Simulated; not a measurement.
# CsZn4P3, PBE: a self-consistent calculation at fixed positions

Program: an electronic-structure code (development build), plane waves with its own PAW datasets. The cell is a known structure type with other elements put in, then strained and with its atoms displaced. It was generated, and needn't be a real material.

## Input

Lengths are in Å, energies in eV and positions fractional. Keys for the starting density, mixing and convergence are left out.

```yaml
crystal:
  lattice:
    - [4.121827, 0.017322, -0.024758]
    - [0.017322, 4.127456, 0.010737]
    - [-0.061411, 0.026633, 10.250891]
  atoms:
    - { symbol: Cs, position: [0.00938, 0.995142, 0.502731] }
    - { symbol: Zn, position: [0.010201, 0.502391, 0.159832] }
    - { symbol: Zn, position: [0.501633, 0.006409, 0.160144] }
    - { symbol: Zn, position: [0.009783, 0.490241, 0.848818] }
    - { symbol: Zn, position: [0.505457, 0.995928, 0.845715] }
    - { symbol: P, position: [0.50539, 0.502748, 0.285247] }
    - { symbol: P, position: [0.488175, 0.502181, 0.712481] }
    - { symbol: P, position: [0.00171, 0.993852, 0.001076] }
kpoints:
  mp_grid: { grid: [5, 4, 2], shift: [0.5, 0.5, 0.5] }
magnetization:
  spin_polarized: false
scf:
  occupations: { method: fermi_dirac }
  lower_state_search: "off"
hamiltonian:
  pseudopotentials: { kind: paw }
  xc: pbe
basis:
  ecutwfc: 420
```

## Result

- Free energy: -21216.5187 eV per cell, -2652.0648 eV per atom (its zero depends on the PAW datasets)
- Energy extrapolated to zero smearing: -21216.5184 eV per cell
- Valence electrons: 72
- k-points at the start of the run: 20
- Spin: not polarised

Electrons near each atom are the smooth valence density's integral over a sphere (radii in Å: Cs 1.40, Zn 1.40, P 1.39). The spheres may overlap, only waves up to 11 Å⁻¹ are summed, and the values aren't ionic charges.

| Atom | Electrons |
|---|---|
| Cs 1 | 6.67 |
| Zn 2 | 11.28 |
| Zn 3 | 11.28 |
| Zn 4 | 11.25 |
| Zn 5 | 11.25 |
| P 6 | 4.53 |
| P 7 | 4.50 |
| P 8 | 4.65 |

Long-wave Fourier components of the smooth valence density, as its integral over the cell times exp(-iG·r), in electrons:

| h k l | d, Å | Re | Im |
|---|---|---|---|
| 0 0 1 | 10.250 | 20.1 | -0.48 |
| 0 0 2 | 5.125 | -13.0 | 0.38 |
| 0 1 0 | 4.127 | 1.70 | -0.23 |
| 1 0 0 | 4.122 | 1.66 | -1.23 |
| 1 0 -1 | 3.840 | -0.36 | -0.15 |
| 0 1 1 | 3.836 | -0.52 | -0.19 |
| 0 1 -1 | 3.822 | -0.67 | -0.55 |
| 1 0 1 | 3.808 | -0.20 | -0.18 |
| 0 0 3 | 3.417 | -33.7 | 2.60 |
| 1 0 -2 | 3.231 | 9.96 | 0.11 |
| 0 1 2 | 3.223 | 9.01 | 0.13 |
| 0 1 -2 | 3.206 | 8.71 | 0.49 |
| 1 0 2 | 3.193 | 9.13 | 0.13 |
| 1 1 0 | 2.929 | -25.1 | 1.14 |

This state isn't known to be the ground state.
